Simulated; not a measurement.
# Bi, PBE: a self-consistent calculation at fixed positions

Program: an electronic-structure code (development build), plane waves with its own PAW datasets. The cell is a known structure type with other elements put in, then strained and with its atoms displaced. It was generated, and needn't be a real material.

## Input

Lengths are in Å, energies in eV and positions fractional. Keys for the starting density, mixing and convergence are left out.

```yaml
crystal:
  lattice:
    - [-0.091217, 2.620079, 2.473488]
    - [2.521931, -0.123702, 2.505972]
    - [2.463722, 2.594355, -0.065493]
  atoms:
    - { symbol: Bi, position: [0.010748, 0.008767, 0.987919] }
kpoints:
  mp_grid: { grid: [6, 6, 6], shift: [0.5, 0.0, 0.0] }
magnetization:
  spin_polarized: false
scf:
  occupations: { method: fermi_dirac }
  lower_state_search: "off"
hamiltonian:
  pseudopotentials: { kind: paw }
  xc: pbe
basis:
  ecutwfc: 420
```

## Result

- Free energy: -12396.3596 eV per cell, -12396.3596 eV per atom (its zero depends on the PAW datasets)
- Energy extrapolated to zero smearing: -12396.3477 eV per cell
- Valence electrons: 15
- k-points at the start of the run: 108
- Spin: not polarised

Electrons near each atom are the smooth valence density's integral over a sphere (radii in Å: Bi 1.40). The spheres may overlap, only waves up to 11 Å⁻¹ are summed, and the values aren't ionic charges.

| Atom | Electrons |
|---|---|
| Bi 1 | 12.68 |

Long-wave Fourier components of the smooth valence density, as its integral over the cell times exp(-iG·r), in electrons:

| h k l | d, Å | Re | Im |
|---|---|---|---|
| 0 1 0 | 3.050 | 7.95 | -0.44 |
| 1 0 0 | 3.003 | 7.83 | -0.53 |
| 0 0 1 | 2.965 | 7.71 | 0.59 |
| 1 1 1 | 2.866 | 7.44 | -0.35 |
| 1 0 1 | 2.664 | 6.83 | 0.06 |
| 0 1 1 | 2.535 | 6.39 | 0.13 |
| 1 1 0 | 2.521 | 6.28 | -0.77 |
| 1 -1 0 | 1.892 | 3.95 | -0.05 |
| 0 1 -1 | 1.867 | 3.82 | -0.50 |
| 1 0 -1 | 1.801 | 3.54 | -0.51 |
| 2 1 1 | 1.797 | 3.53 | -0.41 |
| 1 1 2 | 1.786 | 3.50 | 0.10 |
| 1 2 1 | 1.775 | 3.44 | -0.35 |
| 1 -1 1 | 1.633 | 2.80 | 0.18 |

This state isn't known to be the ground state.
